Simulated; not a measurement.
# Cd4Te4Zn2, a composed functional: a self-consistent calculation at fixed positions

Program: an electronic-structure code (development build), plane waves with its own PAW datasets. The cell is a known structure type with other elements put in, at an estimated volume, with no exact symmetry. It was generated, and needn't be a real material.

## Input

Lengths are in Å, energies in eV and positions fractional. Keys for the starting density, mixing and convergence are left out.

```yaml
crystal:
  lattice:
    - [-0.29533505, 0.03031301, 6.5267427]
    - [7.21735466, 0.13363266, -0.32942284]
    - [3.88386888, 6.71296477, -3.39581654]
  atoms:
    - { symbol: Cd, position: [0.190216, 0.165032, 0.32028] }
    - { symbol: Cd, position: [0.889771, 0.833867, 0.726101] }
    - { symbol: Cd, position: [0.348315, 0.467811, 0.723103] }
    - { symbol: Cd, position: [0.700924, 0.527078, 0.281129] }
    - { symbol: Te, position: [0.911012, 0.27996, 0.790019] }
    - { symbol: Te, position: [0.105095, 0.692847, 0.208102] }
    - { symbol: Te, position: [0.611032, 0.086873, 0.209004] }
    - { symbol: Te, position: [0.453304, 0.888583, 0.831986] }
    - { symbol: Zn, position: [0.256552, 0.004779, 0.990176] }
    - { symbol: Zn, position: [0.798394, 0.03369, 0.987619] }
kpoints:
  mp_grid: { grid: [3, 3, 3], shift: [0.5, 0.0, 0.5] }
magnetization:
  spin_polarized: false
scf:
  occupations: { method: fermi_dirac }
  lower_state_search: "off"
hamiltonian:
  pseudopotentials: { kind: paw }
  xc: { exchange: pbe, correlation: lda }
basis:
  ecutwfc: 420
```

## Result

- Free energy: -68097.2081 eV per cell, -6809.7208 eV per atom (its zero depends on the PAW datasets)
- Energy extrapolated to zero smearing: -68097.1397 eV per cell
- Valence electrons: 168
- k-points at the start of the run: 14
- Spin: not polarised

Electrons near each atom are the smooth valence density's integral over a sphere (radii in Å: Cd 1.40, Te 1.40, Zn 1.40). The spheres may overlap, only waves up to 11 Å⁻¹ are summed, and the values aren't ionic charges.

| Atom | Electrons |
|---|---|
| Cd 1 | 18.58 |
| Cd 2 | 18.58 |
| Cd 3 | 18.59 |
| Cd 4 | 18.58 |
| Te 5 | 14.50 |
| Te 6 | 14.21 |
| Te 7 | 14.14 |
| Te 8 | 14.20 |
| Zn 9 | 11.53 |
| Zn 10 | 11.90 |

Long-wave Fourier components of the smooth valence density, as its integral over the cell times exp(-iG·r), in electrons:

| h k l | d, Å | Re | Im |
|---|---|---|---|
| 0 0 1 | 6.657 | 22.5 | 1.83 |
| 0 1 1 | 6.431 | 17.4 | 6.41 |
| 0 1 0 | 6.228 | 19.3 | -2.00 |
| 1 0 0 | 5.874 | 6.08 | 0.46 |
| 1 0 -1 | 5.818 | -4.06 | 1.39 |
| 1 -1 -1 | 5.059 | 14.9 | -2.87 |
| 1 1 0 | 4.620 | -2.28 | 2.40 |
| 1 -1 -2 | 4.063 | -8.37 | -1.07 |
| 1 -1 0 | 3.994 | 9.90 | -2.36 |
| 1 1 1 | 3.856 | -10.9 | 9.88 |
| 0 1 2 | 3.843 | 40.9 | 5.19 |
| 1 1 -1 | 3.738 | 20.6 | -8.68 |
| 0 1 -1 | 3.714 | 34.7 | 1.60 |
| 1 0 1 | 3.687 | -0.78 | 5.57 |

This state isn't known to be the ground state.
